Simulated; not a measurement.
# Br8Cr2, PBE with spin-orbit coupling: a self-consistent calculation at fixed positions

Program: an electronic-structure code (development build), plane waves with its own PAW datasets. The cell is a known structure type with other elements put in, then strained and with its atoms displaced. It was generated, and needn't be a real material.

## Input

Lengths are in Å, energies in eV and positions fractional. Keys for the starting density, mixing and convergence are left out.

```yaml
crystal:
  lattice:
    - [-4.299287, 4.273738, 3.905798]
    - [4.284228, -4.296573, 3.914422]
    - [4.318365, 4.315652, -3.931121]
  atoms:
    - { symbol: Br, position: [0.350401, 0.791238, 0.554446] }
    - { symbol: Br, position: [0.804024, 0.743457, 0.427814] }
    - { symbol: Br, position: [0.737731, 0.794413, 0.921112] }
    - { symbol: Br, position: [0.82726, 0.381186, 0.075951] }
    - { symbol: Br, position: [0.62386, 0.208431, 0.459182] }
    - { symbol: Br, position: [0.197064, 0.643897, 0.951271] }
    - { symbol: Br, position: [0.238999, 0.191395, 0.050075] }
    - { symbol: Br, position: [0.200148, 0.249478, 0.568174] }
    - { symbol: Cr, position: [0.11935, 0.879224, 0.247541] }
    - { symbol: Cr, position: [0.848522, 0.098856, 0.736088] }
kpoints:
  mp_grid: { grid: [3, 3, 3], shift: [0.0, 0.5, 0.0] }
magnetization:
  noncollinear: true
  spin_orbit: true
scf:
  occupations: { method: fermi_dirac, width: 0.0141 }
hamiltonian:
  pseudopotentials: { kind: paw_fr }
  xc: pbe
basis:
  ecutwfc: 420
```

## Result

- Free energy: -29023.4917 eV per cell, -2902.3492 eV per atom (its zero depends on the PAW datasets)
- Energy extrapolated to zero smearing: -29023.4825 eV per cell
- Valence electrons: 84
- k-points at the start of the run: 14
- Spin: spinor wavefunctions, with every site's spin moment under 0.01 μB

Electrons near each atom are the smooth valence density's integral over a sphere (radii in Å: Br 1.40, Cr 1.40). The spheres may overlap, only waves up to 11 Å⁻¹ are summed, and the values aren't ionic charges.

| Atom | Electrons |
|---|---|
| Br 1 | 5.91 |
| Br 2 | 5.93 |
| Br 3 | 5.92 |
| Br 4 | 5.92 |
| Br 5 | 5.92 |
| Br 6 | 5.92 |
| Br 7 | 5.92 |
| Br 8 | 5.93 |
| Cr 9 | 12.70 |
| Cr 10 | 12.67 |

Long-wave Fourier components of the smooth valence density, as its integral over the cell times exp(-iG·r), in electrons:

| h k l | d, Å | Re | Im |
|---|---|---|---|
| 0 0 1 | 6.092 | -1.12 | 0.33 |
| 1 -1 0 | 6.065 | 1.22 | -0.87 |
| 0 1 -1 | 5.799 | -16.7 | -0.68 |
| 1 0 -1 | 5.798 | 18.9 | 1.54 |
| 0 1 0 | 5.776 | 17.4 | 2.02 |
| 1 0 0 | 5.766 | 16.6 | 0.62 |
| 1 -1 -1 | 4.301 | 26.4 | -0.21 |
| 1 -1 1 | 4.295 | -26.4 | 0.12 |
| 1 1 -1 | 3.910 | 2.09 | -1.07 |
| 1 0 -2 | 3.464 | -5.93 | -1.20 |
| 0 1 -2 | 3.463 | -4.86 | -0.59 |
| 1 -2 1 | 3.449 | -8.63 | 0.17 |
| 0 1 1 | 3.448 | 4.58 | 2.75 |
| 2 -1 -1 | 3.447 | 5.30 | 0.54 |

A later search on this cell and these settings reached a state 265 meV per atom lower, so the state above isn't the ground state.
